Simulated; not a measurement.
# YbBi2Mg2Pd, r2SCAN: a self-consistent calculation at fixed positions

Program: an electronic-structure code (development build), plane waves with its own PAW datasets. The cell is a crystal's, with a point defect. It was generated, and needn't be a real material.

## Input

Lengths are in Å, energies in eV and positions fractional. Keys for the starting density, mixing and convergence are left out.

```yaml
crystal:
  lattice:
    - [2.512645, 4.247567, -0.061841]
    - [-2.462804, 4.218791, -0.052998]
    - [-0.014305, -0.107263, 8.031106]
  atoms:
    - { symbol: Yb, position: [0.977145, 0.026023, 0.020651] }
    - { symbol: Bi, position: [0.654615, 0.665611, 0.250528] }
    - { symbol: Bi, position: [0.310952, 0.346741, 0.709909] }
    - { symbol: Mg, position: [0.679895, 0.668268, 0.619589] }
    - { symbol: Mg, position: [0.367282, 0.301273, 0.345716] }
    - { symbol: Pd, position: [0.016875, 0.889188, 0.459163] }
kpoints:
  mp_grid: { grid: [4, 4, 3], shift: [0.0, 0.0, 0.0] }
magnetization:
  spin_polarized: false
scf:
  occupations: { method: fermi_dirac, width: 0.0812 }
  lower_state_search: standard
hamiltonian:
  pseudopotentials: { kind: paw }
  xc: r2scan
basis:
  ecutwfc: 500
```

## Result

- Free energy: -49468.8858 eV per cell, -8244.8143 eV per atom (its zero depends on the PAW datasets)
- Energy extrapolated to zero smearing: -49468.8516 eV per cell
- Valence electrons: 92
- k-points at the start of the run: 26
- Spin: not polarised

Electrons near each atom are the smooth valence density's integral over a sphere (radii in Å: Yb 1.40, Bi 1.40, Mg 1.40, Pd 1.40). The spheres may overlap, only waves up to 11 Å⁻¹ are summed, and the values aren't ionic charges.

| Atom | Electrons |
|---|---|
| Yb 1 | 21.89 |
| Bi 2 | 13.02 |
| Bi 3 | 12.98 |
| Mg 4 | 8.87 |
| Mg 5 | 8.93 |
| Pd 6 | 17.21 |

Long-wave Fourier components of the smooth valence density, as its integral over the cell times exp(-iG·r), in electrons:

| h k l | d, Å | Re | Im |
|---|---|---|---|
| 0 0 1 | 8.029 | -9.71 | -8.91 |
| 1 0 0 | 4.311 | 14.6 | 1.46 |
| 0 1 0 | 4.268 | 12.0 | 5.96 |
| 1 1 0 | 4.232 | 12.2 | 7.43 |
| 0 0 2 | 4.014 | 8.85 | -3.39 |
| 1 0 -1 | 3.825 | 3.67 | 6.24 |
| 1 1 -1 | 3.786 | 19.3 | -2.76 |
| 0 1 -1 | 3.785 | 5.92 | -4.16 |
| 1 0 1 | 3.772 | 18.7 | 2.60 |
| 0 1 1 | 3.752 | 20.9 | -16.3 |
| 1 1 1 | 3.703 | 9.00 | -15.1 |
| 1 0 -2 | 2.962 | 25.2 | 1.95 |
| 1 1 -2 | 2.952 | 43.6 | 0.65 |
| 0 1 -2 | 2.940 | 26.6 | 2.03 |

This state isn't known to be the ground state.
